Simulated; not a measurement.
# Cd8As12I4, PBE: a self-consistent calculation at fixed positions

Program: an electronic-structure code (development build), plane waves with its own PAW datasets. The cell is a slab in vacuum. It was generated, and needn't be a real material.

## Input

Lengths are in Å, energies in eV and positions fractional. Keys for the starting density, mixing and convergence are left out.

```yaml
crystal:
  lattice:
    - [6.355125, 0.0, 0.0]
    - [1.209697, 7.986089, 0.0]
    - [0.0, 0.0, 20.528382]
  atoms:
    - { symbol: Cd, position: [0.028031, 0.761458, 0.11809] }
    - { symbol: Cd, position: [0.887841, 0.807682, 0.404184] }
    - { symbol: Cd, position: [0.471875, 0.847808, 0.265269] }
    - { symbol: Cd, position: [0.342489, 0.939688, 0.564249] }
    - { symbol: Cd, position: [0.825133, 0.355003, 0.177505] }
    - { symbol: Cd, position: [0.673989, 0.423457, 0.484882] }
    - { symbol: Cd, position: [0.372652, 0.215522, 0.023277] }
    - { symbol: Cd, position: [0.183866, 0.303469, 0.332269] }
    - { symbol: As, position: [0.07148, 0.063349, 0.054902] }
    - { symbol: As, position: [0.905677, 0.110414, 0.343258] }
    - { symbol: As, position: [0.701923, 0.536516, 0.275564] }
    - { symbol: As, position: [0.553149, 0.613204, 0.564996] }
    - { symbol: As, position: [0.789913, 0.044794, 0.247266] }
    - { symbol: As, position: [0.656116, 0.122029, 0.53967] }
    - { symbol: As, position: [0.124538, 0.544457, 0.026031] }
    - { symbol: As, position: [0.026702, 0.643812, 0.318327] }
    - { symbol: As, position: [0.084984, 0.811579, 0.23378] }
    - { symbol: As, position: [0.937718, 0.876842, 0.52925] }
    - { symbol: As, position: [0.762897, 0.265788, 0.057602] }
    - { symbol: As, position: [0.590439, 0.357922, 0.366099] }
    - { symbol: I, position: [0.565915, 0.769519, 0.10888] }
    - { symbol: I, position: [0.406309, 0.852816, 0.410069] }
    - { symbol: I, position: [0.266314, 0.290584, 0.190136] }
    - { symbol: I, position: [0.081729, 0.366581, 0.483372] }
kpoints:
  mp_grid: { grid: [3, 3, 1], shift: [0.5, 0.5, 0.0] }
magnetization:
  spin_polarized: false
scf:
  occupations: { method: fermi_dirac }
  lower_state_search: "off"
hamiltonian:
  pseudopotentials: { kind: paw }
  xc: pbe
basis:
  ecutwfc: 420
```

## Result

- Free energy: -154355.5692 eV per cell, -6431.4820 eV per atom (its zero depends on the PAW datasets)
- Energy extrapolated to zero smearing: -154355.3328 eV per cell
- Valence electrons: 408
- k-points at the start of the run: 5
- Spin: not polarised

Electrons near each atom are the smooth valence density's integral over a sphere (radii in Å: Cd 1.40, As 1.40, I 1.40). The spheres may overlap, only waves up to 11 Å⁻¹ are summed, and the values aren't ionic charges.

| Atom | Electrons |
|---|---|
| Cd 1 | 18.82 |
| Cd 2 | 18.90 |
| Cd 3 | 18.72 |
| Cd 4 | 18.64 |
| Cd 5 | 18.77 |
| Cd 6 | 19.08 |
| Cd 7 | 18.70 |
| Cd 8 | 18.73 |
| As 9 | 13.97 |
| As 10 | 14.25 |
| As 11 | 14.07 |
| As 12 | 13.87 |
| As 13 | 14.24 |
| As 14 | 13.86 |
| As 15 | 13.67 |
| As 16 | 14.37 |
| As 17 | 14.33 |
| As 18 | 13.84 |
| As 19 | 13.96 |
| As 20 | 13.98 |
| I 21 | 15.06 |
| I 22 | 15.08 |
| I 23 | 15.10 |
| I 24 | 15.14 |

Long-wave Fourier components of the smooth valence density, as its integral over the cell times exp(-iG·r), in electrons:

| h k l | d, Å | Re | Im |
|---|---|---|---|
| 0 0 1 | 20.528 | -59.7 | -195 |
| 0 0 2 | 10.264 | 45.5 | -27.2 |
| 0 1 0 | 7.986 | 8.68 | -2.53 |
| 0 1 1 | 7.443 | -4.88 | -17.4 |
| 0 1 -1 | 7.443 | -7.78 | -27.5 |
| 0 0 3 | 6.843 | -3.69 | -1.95 |
| 0 1 2 | 6.303 | 8.83 | -33.1 |
| 0 1 -2 | 6.303 | -3.86 | -6.39 |
| 1 0 0 | 6.283 | 23.0 | 19.1 |
| 1 0 1 | 6.008 | 37.0 | -66.3 |
| 1 0 -1 | 6.008 | 5.15 | 5.42 |
| 1 0 2 | 5.359 | -16.8 | 2.09 |
| 1 0 -2 | 5.359 | -8.46 | -15.0 |
| 1 1 0 | 5.342 | 8.15 | -10.3 |

This state isn't known to be the ground state.
